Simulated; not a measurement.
# La2Pd2K2B6, BLYP +U: a self-consistent calculation at fixed positions

Program: an electronic-structure code (development build), plane waves with its own PAW datasets. The cell is a known structure type with other elements put in, then strained and with its atoms displaced. It was generated, and needn't be a real material.

## Input

Lengths are in Å, energies in eV and positions fractional. Keys for the starting density, mixing and convergence are left out.

```yaml
crystal:
  lattice:
    - [-0.003638, 3.901049, -0.000649]
    - [6.57407, -1.956654, 0.018872]
    - [1.945436, -0.000665, -6.986783]
  atoms:
    - { symbol: La, position: [0.619085, 0.26879, 0.926001] }
    - { symbol: La, position: [0.409886, 0.725674, 0.064145] }
    - { symbol: Pd, position: [0.008173, 0.004439, 0.229598] }
    - { symbol: Pd, position: [0.012013, 0.009272, 0.781318] }
    - { symbol: K, position: [0.294223, 0.699854, 0.574961] }
    - { symbol: K, position: [0.573403, 0.277778, 0.458716] }
    - { symbol: B, position: [0.851274, 0.702436, 0.870884] }
    - { symbol: B, position: [0.209433, 0.334124, 0.131171] }
    - { symbol: B, position: [0.473395, 0.002299, 0.783897] }
    - { symbol: B, position: [0.438858, 0.991299, 0.190769] }
    - { symbol: B, position: [0.105936, 0.291911, 0.708682] }
    - { symbol: B, position: [0.8315, 0.706221, 0.284682] }
kpoints:
  mp_grid: { grid: [5, 3, 3], shift: [0.0, 0.5, 0.0] }
magnetization:
  spin_polarized: false
scf:
  occupations: { method: cold, width: 0.0229 }
  lower_state_search: "off"
hamiltonian:
  pseudopotentials: { kind: paw }
  xc: blyp
  hubbard:
    projectors: all-electron-ortho-atomic
    sites: [{ species: Pd, l: d, u_eff: 2.46 }]
basis:
  ecutwfc: 420
```

## Result

- Free energy: -30517.4926 eV per cell, -2543.1244 eV per atom (its zero depends on the PAW datasets)
- Energy extrapolated to zero smearing: -30517.4929 eV per cell
- Valence electrons: 94
- k-points at the start of the run: 23
- Spin: not polarised

Electrons near each atom are the smooth valence density's integral over a sphere (radii in Å: La 1.40, Pd 1.40, K 1.40, B 1.15). The spheres may overlap, only waves up to 11 Å⁻¹ are summed, and the values aren't ionic charges.

| Atom | Electrons |
|---|---|
| La 1 | 8.87 |
| La 2 | 8.95 |
| Pd 3 | 18.30 |
| Pd 4 | 18.56 |
| K 5 | 8.04 |
| K 6 | 8.07 |
| B 7 | 2.89 |
| B 8 | 2.70 |
| B 9 | 3.47 |
| B 10 | 3.66 |
| B 11 | 3.15 |
| B 12 | 2.91 |

Eigenvalues of the Hubbard occupation matrices (for one spin):

- Pd 3 4d: 0.82 0.89 0.92 0.92 0.96
- Pd 4 4d: 0.82 0.87 0.90 0.92 0.96

Long-wave Fourier components of the smooth valence density, as its integral over the cell times exp(-iG·r), in electrons:

| h k l | d, Å | Re | Im |
|---|---|---|---|
| 0 0 1 | 6.992 | 10.9 | 1.93 |
| 0 1 0 | 6.336 | 28.0 | -1.37 |
| 0 1 1 | 5.474 | 10.2 | 0.71 |
| 0 1 -1 | 4.176 | 3.52 | 1.17 |
| 1 -1 0 | 3.730 | 15.4 | -3.09 |
| 1 0 0 | 3.726 | 11.2 | -4.85 |
| 0 0 2 | 3.496 | -15.5 | -0.26 |
| 0 1 2 | 3.476 | -18.3 | 2.35 |
| 1 -1 -1 | 3.403 | 5.82 | 5.61 |
| 1 0 1 | 3.401 | 3.51 | 3.41 |
| 0 2 1 | 3.226 | 6.76 | -0.79 |
| 1 -1 1 | 3.190 | 4.80 | -0.72 |
| 1 0 -1 | 3.187 | 1.88 | 0.97 |
| 0 2 0 | 3.168 | 4.94 | -3.17 |

This state isn't known to be the ground state.
